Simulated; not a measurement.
# Be4Cs2Cu, r2SCAN: a self-consistent calculation at fixed positions

Program: an electronic-structure code (development build), plane waves with its own PAW datasets. The cell is a known structure type with other elements put in, at an estimated volume. It was generated, and needn't be a real material.

## Input

Lengths are in Å, energies in eV and positions fractional. Keys for the starting density, mixing and convergence are left out.

```yaml
crystal:
  lattice:
    - [0.0, 4.405618, 0.0]
    - [4.405618, 0.0, 0.0]
    - [2.202809, 2.202809, -6.824333]
  atoms:
    - { symbol: Be, position: [0.15, 0.15, 0.7] }
    - { symbol: Be, position: [0.85, 0.85, 0.3] }
    - { symbol: Cs, position: [0.36, 0.36, 0.28] }
    - { symbol: Cs, position: [0.64, 0.64, 0.72] }
    - { symbol: Be, position: [0.5, 0.0, 0.0] }
    - { symbol: Be, position: [0.0, 0.5, 0.0] }
    - { symbol: Cu, position: [0.0, 0.0, 0.0] }
kpoints:
  mp_grid: { grid: [4, 4, 3], shift: [0.0, 0.0, 0.0] }
magnetization:
  spin_polarized: false
scf:
  occupations: { method: fermi_dirac }
  lower_state_search: "off"
hamiltonian:
  pseudopotentials: { kind: paw }
  xc: r2scan
basis:
  ecutwfc: 500
```

## Result

- Free energy: -18366.3732 eV per cell, -2623.7676 eV per atom (its zero depends on the PAW datasets)
- Energy extrapolated to zero smearing: -18366.3151 eV per cell
- Valence electrons: 45
- k-points at the start of the run: 17
- Spin: not polarised

Electrons near each atom are the smooth valence density's integral over a sphere (radii in Å: Be 1.31, Cs 1.40, Cu 1.40). The spheres may overlap, only waves up to 11 Å⁻¹ are summed, and the values aren't ionic charges.

| Atom | Electrons |
|---|---|
| Be 1 | 1.72 |
| Be 2 | 1.72 |
| Cs 3 | 6.83 |
| Cs 4 | 6.83 |
| Be 5 | 1.75 |
| Be 6 | 1.75 |
| Cu 7 | 19.18 |

Long-wave Fourier components of the smooth valence density, as its integral over the cell times exp(-iG·r), in electrons:

| h k l | d, Å | Re | Im |
|---|---|---|---|
| 0 0 1 | 6.824 | 17.6 | 0.00 |
| 0 1 0 | 4.193 | 11.5 | 0.00 |
| 0 1 1 | 4.193 | 11.5 | 0.00 |
| 1 0 0 | 4.193 | 11.5 | 0.00 |
| 1 0 1 | 4.193 | 11.5 | 0.00 |
| 0 0 2 | 3.412 | 8.85 | 0.00 |
| 0 1 2 | 3.165 | 19.6 | 0.00 |
| 0 1 -1 | 3.165 | 19.6 | 0.00 |
| 1 0 2 | 3.165 | 19.6 | 0.00 |
| 1 0 -1 | 3.165 | 19.6 | 0.00 |
| 1 1 1 | 3.115 | 21.3 | 0.00 |
| 1 -1 0 | 3.115 | 21.3 | 0.00 |
| 1 1 0 | 2.834 | 12.0 | 0.00 |
| 1 1 2 | 2.834 | 12.0 | 0.00 |

This state isn't known to be the ground state.
